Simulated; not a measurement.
# Co, PBE: a self-consistent calculation at fixed positions

Program: an electronic-structure code (development build), plane waves with its own PAW datasets. The cell is a known structure type with other elements put in, then strained and with its atoms displaced. It was generated, and needn't be a real material.

## Input

Lengths are in Å, energies in eV and positions fractional. Keys for the starting density, mixing and convergence are left out.

```yaml
crystal:
  lattice:
    - [-1.622368, 1.721617, 1.654729]
    - [1.671421, -1.705409, 1.687573]
    - [1.604393, 1.687434, -1.638521]
  atoms:
    - { symbol: Co, position: [0.982346, 0.011681, 0.023514] }
kpoints:
  mp_grid: { grid: [7, 7, 8], shift: [0.0, 0.0, 0.0] }
magnetization:
  spin_polarized: false
scf:
  occupations: { method: fermi_dirac }
  lower_state_search: "off"
hamiltonian:
  pseudopotentials: { kind: paw }
  xc: pbe
basis:
  ecutwfc: 420
```

## Result

- Free energy: -5124.2775 eV per cell, -5124.2775 eV per atom (its zero depends on the PAW datasets)
- Energy extrapolated to zero smearing: -5124.1791 eV per cell
- Valence electrons: 17
- k-points at the start of the run: 197
- Spin: not polarised

Electrons near each atom are the smooth valence density's integral over a sphere (radii in Å: Co 1.39). The spheres may overlap, only waves up to 11 Å⁻¹ are summed, and the values aren't ionic charges.

| Atom | Electrons |
|---|---|
| Co 1 | 15.92 |

Long-wave Fourier components of the smooth valence density, as its integral over the cell times exp(-iG·r), in electrons:

| h k l | d, Å | Re | Im |
|---|---|---|---|
| 1 0 0 | 2.398 | 10.9 | 1.21 |
| 1 -1 0 | 2.375 | 10.7 | 2.00 |
| 0 1 -1 | 2.374 | 10.9 | 0.81 |
| 0 1 0 | 2.374 | 10.9 | -0.80 |
| 0 0 1 | 2.349 | 10.7 | -1.59 |
| 1 0 -1 | 2.305 | 10.3 | 2.73 |
| 1 -1 1 | 1.704 | 8.27 | 0.30 |
| 1 1 -1 | 1.671 | 7.96 | 1.49 |
| 1 -1 -1 | 1.637 | 7.49 | 2.58 |
| 1 -2 1 | 1.385 | 6.38 | 0.70 |
| 1 0 1 | 1.384 | 6.41 | -0.24 |
| 2 -1 0 | 1.380 | 6.12 | 1.86 |
| 1 1 0 | 1.380 | 6.38 | 0.24 |
| 0 2 -1 | 1.376 | 6.36 | 0.01 |

This state isn't known to be the ground state.
